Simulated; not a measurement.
# Cl8Ag2Pd2, PBE: a self-consistent calculation at fixed positions

Program: an electronic-structure code (development build), plane waves with its own PAW datasets. The cell is a known structure type with other elements put in, then strained and with its atoms displaced. It was generated, and needn't be a real material.

## Input

Lengths are in Å, energies in eV and positions fractional. Keys for the starting density, mixing and convergence are left out.

```yaml
crystal:
  lattice:
    - [-0.113469, 3.964804, -0.044623]
    - [3.00741, -2.127365, 5.207637]
    - [9.873248, 1.761504, -5.31263]
  atoms:
    - { symbol: Cl, position: [0.2895, 0.130337, 0.14797] }
    - { symbol: Cl, position: [0.788764, 0.340799, 0.345336] }
    - { symbol: Cl, position: [0.66925, 0.858462, 0.865092] }
    - { symbol: Cl, position: [0.17898, 0.629721, 0.644568] }
    - { symbol: Cl, position: [0.19793, 0.323136, 0.92466] }
    - { symbol: Cl, position: [0.313452, 0.160033, 0.592161] }
    - { symbol: Cl, position: [0.750255, 0.663774, 0.079338] }
    - { symbol: Cl, position: [0.647034, 0.824678, 0.400247] }
    - { symbol: Ag, position: [0.739465, 0.251583, 0.754104] }
    - { symbol: Ag, position: [0.244379, 0.738, 0.245271] }
    - { symbol: Pd, position: [0.001544, 0.993413, 0.011557] }
    - { symbol: Pd, position: [0.509002, 0.505159, 0.494473] }
kpoints:
  mp_grid: { grid: [5, 3, 2], shift: [0.0, 0.0, 0.5] }
magnetization:
  spin_polarized: false
scf:
  occupations: { method: fermi_dirac }
  lower_state_search: "off"
hamiltonian:
  pseudopotentials: { kind: paw }
  xc: pbe
basis:
  ecutwfc: 420
```

## Result

- Free energy: -37765.9300 eV per cell, -3147.1608 eV per atom (its zero depends on the PAW datasets)
- Energy extrapolated to zero smearing: -37765.7421 eV per cell
- Valence electrons: 130
- k-points at the start of the run: 15
- Spin: not polarised

Electrons near each atom are the smooth valence density's integral over a sphere (radii in Å: Cl 1.28, Ag 1.40, Pd 1.40). The spheres may overlap, only waves up to 11 Å⁻¹ are summed, and the values aren't ionic charges.

| Atom | Electrons |
|---|---|
| Cl 1 | 6.44 |
| Cl 2 | 6.18 |
| Cl 3 | 6.25 |
| Cl 4 | 6.19 |
| Cl 5 | 6.29 |
| Cl 6 | 6.20 |
| Cl 7 | 6.36 |
| Cl 8 | 6.31 |
| Ag 9 | 17.82 |
| Ag 10 | 17.88 |
| Pd 11 | 18.08 |
| Pd 12 | 17.45 |

Long-wave Fourier components of the smooth valence density, as its integral over the cell times exp(-iG·r), in electrons:

| h k l | d, Å | Re | Im |
|---|---|---|---|
| 0 0 1 | 11.241 | 2.31 | -2.84 |
| 0 1 0 | 5.959 | -0.76 | 0.75 |
| 0 0 2 | 5.620 | 2.52 | -1.29 |
| 0 1 1 | 5.323 | 59.2 | 0.42 |
| 0 1 -1 | 5.208 | 0.80 | 0.49 |
| 0 1 2 | 4.144 | 1.70 | -0.61 |
| 0 1 -2 | 4.036 | -0.23 | 3.86 |
| 1 -1 0 | 3.786 | 4.99 | 0.00 |
| 0 0 3 | 3.747 | 1.03 | -2.36 |
| 1 -1 1 | 3.730 | 4.12 | -1.37 |
| 1 0 0 | 3.672 | -3.54 | 0.16 |
| 1 0 1 | 3.640 | 7.32 | -1.00 |
| 1 -1 -1 | 3.461 | 13.0 | 2.62 |
| 1 0 -1 | 3.358 | 45.0 | 0.62 |

This state isn't known to be the ground state.
